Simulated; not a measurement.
# CsF9Pb2Ca, a composed functional: a self-consistent calculation at fixed positions

Program: an electronic-structure code (development build), plane waves with its own PAW datasets. The cell is a stack of two films. It was generated, and needn't be a real material.

## Input

Lengths are in Å, energies in eV and positions fractional. Keys for the starting density, mixing and convergence are left out.

```yaml
crystal:
  lattice:
    - [5.340437, -0.106124, 0.082909]
    - [-0.106124, 5.328255, -0.010593]
    - [0.146442, -0.018711, 9.501832]
  atoms:
    - { symbol: Cs, position: [0.249221, 0.035093, 0.300754] }
    - { symbol: F, position: [0.762164, 0.056878, 0.106907] }
    - { symbol: F, position: [0.766518, 0.573286, 0.309879] }
    - { symbol: F, position: [0.255054, 0.543584, 0.09163] }
    - { symbol: Pb, position: [0.742893, 0.545863, 0.099664] }
    - { symbol: F, position: [0.03753, 0.34016, 0.582898] }
    - { symbol: F, position: [0.810648, 0.125089, 0.853314] }
    - { symbol: F, position: [0.563111, 0.84425, 0.582566] }
    - { symbol: F, position: [0.309105, 0.604711, 0.846866] }
    - { symbol: F, position: [0.045902, 0.850857, 0.562938] }
    - { symbol: F, position: [0.561543, 0.336151, 0.570447] }
    - { symbol: Ca, position: [0.298271, 0.590428, 0.578231] }
    - { symbol: Pb, position: [0.787544, 0.077549, 0.568801] }
kpoints:
  mp_grid: { grid: [4, 4, 2], shift: [0.5, 0.0, 0.5] }
magnetization:
  spin_polarized: false
scf:
  occupations: { method: fermi_dirac }
  lower_state_search: "off"
hamiltonian:
  pseudopotentials: { kind: paw }
  xc: { exchange: r2scan, correlation: pbe }
basis:
  ecutwfc: 500
```

## Result

- Free energy: -38629.4779 eV per cell, -2971.4983 eV per atom (its zero depends on the PAW datasets)
- Energy extrapolated to zero smearing: -38629.3712 eV per cell
- Valence electrons: 110
- k-points at the start of the run: 16
- Spin: not polarised

Electrons near each atom are the smooth valence density's integral over a sphere (radii in Å: Cs 1.40, F 0.96, Pb 1.40, Ca 1.40). The spheres may overlap, only waves up to 11 Å⁻¹ are summed, and the values aren't ionic charges.

| Atom | Electrons |
|---|---|
| Cs 1 | 6.69 |
| F 2 | 6.66 |
| F 3 | 6.77 |
| F 4 | 6.65 |
| Pb 5 | 11.82 |
| F 6 | 6.90 |
| F 7 | 6.58 |
| F 8 | 7.06 |
| F 9 | 6.59 |
| F 10 | 6.92 |
| F 11 | 6.90 |
| Ca 12 | 9.40 |
| Pb 13 | 13.46 |

Long-wave Fourier components of the smooth valence density, as its integral over the cell times exp(-iG·r), in electrons:

| h k l | d, Å | Re | Im |
|---|---|---|---|
| 0 0 1 | 9.498 | -18.8 | 4.02 |
| 1 0 0 | 5.335 | 1.37 | 16.0 |
| 0 1 0 | 5.325 | -7.69 | 2.23 |
| 0 0 2 | 4.749 | 20.0 | -36.3 |
| 1 0 1 | 4.714 | 4.86 | 2.69 |
| 0 1 -1 | 4.651 | -15.1 | -4.10 |
| 0 1 1 | 4.639 | -7.53 | 7.97 |
| 1 0 -1 | 4.592 | -7.16 | 3.94 |
| 1 -1 0 | 3.846 | -5.38 | 19.9 |
| 1 1 0 | 3.696 | 20.0 | 9.52 |
| 1 0 2 | 3.603 | 9.84 | 4.31 |
| 1 -1 1 | 3.596 | -23.8 | -7.64 |
| 0 1 -2 | 3.550 | -0.10 | -5.57 |
| 0 1 2 | 3.539 | 0.53 | 3.54 |

This state isn't known to be the ground state.
